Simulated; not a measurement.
# LaPb3, PBE0 with spin-orbit coupling: a self-consistent calculation at fixed positions

Program: an electronic-structure code (development build), plane waves with its own PAW datasets. The cell is strained, with displaced atoms. It was generated, and needn't be a real material.

## Input

Lengths are in Å, energies in eV and positions fractional. Keys for the starting density, mixing and convergence are left out.

```yaml
crystal:
  lattice:
    - [4.935023, -0.01185, -0.00514]
    - [-0.01185, 4.777825, -0.082202]
    - [-0.00514, -0.082202, 5.014961]
  atoms:
    - { symbol: La, position: [0.027486, 0.976669, 0.009584] }
    - { symbol: Pb, position: [0.020468, 0.496093, 0.521937] }
    - { symbol: Pb, position: [0.505661, 0.958586, 0.527293] }
    - { symbol: Pb, position: [0.502794, 0.458982, 0.013546] }
kpoints:
  mp_grid: { grid: [2, 2, 2], shift: [0, 0, 0] }
magnetization:
  noncollinear: true
  spin_orbit: true
scf:
  occupations: { method: fermi_dirac, width: 0.1204 }
hamiltonian:
  pseudopotentials: { kind: paw_fr }
  xc: pbe0
basis:
  ecutwfc: 420
```

## Result

The hybrid ran on the mesh above. Its free energy and density were then corrected to a 4×4×4 mesh, by adding the change that a PBE run showed between the two meshes.

- Free energy: -42007.0667 eV per cell, -10501.7667 eV per atom (its zero depends on the PAW datasets)
- Valence electrons: 53
- k-points at the start of the run: 8
- Spin: spinor wavefunctions, with every site's spin moment under 0.01 μB

Electrons near each atom are the smooth valence density's integral over a sphere (radii in Å: La 1.40, Pb 1.40). The spheres may overlap, only waves up to 11 Å⁻¹ are summed, and the values aren't ionic charges.

| Atom | Electrons |
|---|---|
| La 1 | 8.15 |
| Pb 2 | 12.11 |
| Pb 3 | 12.09 |
| Pb 4 | 12.11 |

Long-wave Fourier components of the smooth valence density, as its integral over the cell times exp(-iG·r), in electrons:

| h k l | d, Å | Re | Im |
|---|---|---|---|
| 0 0 1 | 5.013 | -3.43 | 2.00 |
| 1 0 0 | 4.935 | -3.83 | -2.06 |
| 0 1 0 | 4.776 | -3.77 | 0.78 |
| 1 0 -1 | 3.521 | -3.89 | -0.07 |
| 0 1 -1 | 3.517 | -2.67 | -4.16 |
| 1 0 1 | 3.513 | -3.76 | 0.26 |
| 1 -1 0 | 3.440 | -3.88 | -0.04 |
| 1 1 0 | 3.424 | -3.78 | 0.87 |
| 0 1 1 | 3.401 | -3.71 | -2.74 |
| 1 -1 1 | 2.867 | 23.2 | -9.12 |
| 1 1 -1 | 2.861 | 24.0 | 5.37 |
| 1 -1 -1 | 2.807 | 24.0 | -3.17 |
| 1 1 1 | 2.794 | 23.9 | -0.52 |
| 0 0 2 | 2.506 | 20.2 | -5.02 |

This state isn't known to be the ground state.
